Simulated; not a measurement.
# C4K2I2, r2SCAN with spin-orbit coupling: a self-consistent calculation at fixed positions

Program: an electronic-structure code (development build), plane waves with its own PAW datasets. The cell is a known structure type with other elements put in, at an estimated volume. It was generated, and needn't be a real material.

## Input

Lengths are in Å, energies in eV and positions fractional. Keys for the starting density, mixing and convergence are left out.

```yaml
crystal:
  lattice:
    - [5.670621, 0.0, 0.0]
    - [0.0, 5.670621, 0.0]
    - [0.0, 0.0, 8.786703]
  atoms:
    - { symbol: C, position: [0.1223, 0.5, 0.5] }
    - { symbol: C, position: [0.5, 0.1223, 0.0] }
    - { symbol: C, position: [0.8777, 0.5, 0.5] }
    - { symbol: C, position: [0.5, 0.8777, 0.0] }
    - { symbol: K, position: [0.0, 0.0, 0.25] }
    - { symbol: K, position: [0.0, 0.0, 0.75] }
    - { symbol: I, position: [0.5, 0.5, 0.0] }
    - { symbol: I, position: [0.5, 0.5, 0.5] }
kpoints:
  mp_grid: { grid: [3, 3, 2], shift: [0.5, 0.5, 0.0] }
magnetization:
  noncollinear: true
  spin_orbit: true
scf:
  occupations: { method: fermi_dirac }
hamiltonian:
  pseudopotentials: { kind: paw_fr }
  xc: r2scan
basis:
  ecutwfc: 500
```

## Result

- Free energy: -19116.4066 eV per cell, -2389.5508 eV per atom (its zero depends on the PAW datasets)
- Energy extrapolated to zero smearing: -19116.4066 eV per cell
- Valence electrons: 68
- k-points at the start of the run: 6
- Spin: spinor wavefunctions, with every site's spin moment under 0.01 μB

Electrons near each atom are the smooth valence density's integral over a sphere (radii in Å: C 1.06, K 1.40, I 1.40). The spheres may overlap, only waves up to 11 Å⁻¹ are summed, and the values aren't ionic charges.

| Atom | Electrons |
|---|---|
| C 1 | 3.95 |
| C 2 | 3.95 |
| C 3 | 3.95 |
| C 4 | 3.95 |
| K 5 | 7.77 |
| K 6 | 7.77 |
| I 7 | 15.20 |
| I 8 | 15.20 |

Long-wave Fourier components of the smooth valence density, as its integral over the cell times exp(-iG·r), in electrons:

| h k l | d, Å | Re | Im |
|---|---|---|---|
| 0 1 0 | 5.671 | -16.4 | 0.00 |
| 1 0 0 | 5.671 | -16.4 | 0.00 |
| 0 1 1 | 4.765 | 11.3 | 0.00 |
| 0 1 -1 | 4.765 | 11.3 | 0.00 |
| 1 0 1 | 4.765 | -11.3 | 0.00 |
| 1 0 -1 | 4.765 | -11.3 | 0.00 |
| 0 0 2 | 4.393 | 25.5 | 0.00 |
| 1 1 0 | 4.010 | 28.4 | 0.00 |
| 1 -1 0 | 4.010 | 28.4 | 0.00 |
| 0 1 2 | 3.473 | -35.3 | 0.00 |
| 0 1 -2 | 3.473 | -35.3 | 0.00 |
| 1 0 2 | 3.473 | -35.3 | 0.00 |
| 1 0 -2 | 3.473 | -35.3 | 0.00 |
| 1 1 2 | 2.962 | 3.26 | 0.00 |

This state isn't known to be the ground state.
